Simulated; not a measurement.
# Ru2As5, r2SCAN: a self-consistent calculation at fixed positions

Program: an electronic-structure code (development build), plane waves with its own PAW datasets. The cell is a crystal's, with a point defect. It was generated, and needn't be a real material.

## Input

Lengths are in Å, energies in eV and positions fractional. Keys for the starting density, mixing and convergence are left out.

```yaml
crystal:
  lattice:
    - [0.002927, -3.429259, 5.0434]
    - [2.710794, -1.897792, -4.983697]
    - [3.884151, 1.980496, 5.043871]
  atoms:
    - { symbol: Ru, position: [0.004536, 0.006794, 0.981979] }
    - { symbol: Ru, position: [0.4518, 0.45383, 0.507037] }
    - { symbol: As, position: [0.407445, 0.887729, 0.700115] }
    - { symbol: As, position: [0.104554, 0.29793, 0.756491] }
    - { symbol: As, position: [0.734882, 0.530193, 0.731856] }
    - { symbol: As, position: [0.554213, 0.137056, 0.254537] }
    - { symbol: As, position: [0.932723, 0.786619, 0.241624] }
kpoints:
  mp_grid: { grid: [4, 4, 3], shift: [0.5, 0.0, 0.0] }
magnetization:
  spin_polarized: false
scf:
  occupations: { method: fermi_dirac }
  lower_state_search: "off"
hamiltonian:
  pseudopotentials: { kind: paw }
  xc: r2scan
basis:
  ecutwfc: 500
```

## Result

- Free energy: -36098.4300 eV per cell, -5156.9186 eV per atom (its zero depends on the PAW datasets)
- Energy extrapolated to zero smearing: -36098.3273 eV per cell
- Valence electrons: 107
- k-points at the start of the run: 24
- Spin: not polarised

Electrons near each atom are the smooth valence density's integral over a sphere (radii in Å: Ru 1.40, As 1.40). The spheres may overlap, only waves up to 11 Å⁻¹ are summed, and the values aren't ionic charges.

| Atom | Electrons |
|---|---|
| Ru 1 | 15.06 |
| Ru 2 | 15.97 |
| As 3 | 13.89 |
| As 4 | 14.40 |
| As 5 | 13.72 |
| As 6 | 14.40 |
| As 7 | 13.80 |

Long-wave Fourier components of the smooth valence density, as its integral over the cell times exp(-iG·r), in electrons:

| h k l | d, Å | Re | Im |
|---|---|---|---|
| 0 0 1 | 5.658 | -4.77 | 14.6 |
| 1 -1 1 | 5.021 | -13.4 | 2.43 |
| 1 0 0 | 5.014 | -1.54 | 3.03 |
| 0 1 0 | 4.914 | 5.13 | -3.02 |
| 1 0 1 | 4.457 | 40.1 | 4.05 |
| 1 -1 0 | 4.454 | 17.5 | -14.2 |
| 0 1 -1 | 4.413 | 17.9 | 17.3 |
| 1 -1 2 | 3.308 | 22.5 | 18.8 |
| 1 0 -1 | 3.303 | 14.8 | 3.30 |
| 0 1 1 | 3.262 | 22.8 | -13.5 |
| 2 -1 1 | 3.049 | -0.32 | 9.42 |
| 1 -2 1 | 2.990 | -13.2 | -17.7 |
| 1 1 0 | 2.989 | 0.27 | -1.26 |
| 1 0 2 | 2.847 | -0.11 | -2.17 |

This state isn't known to be the ground state.
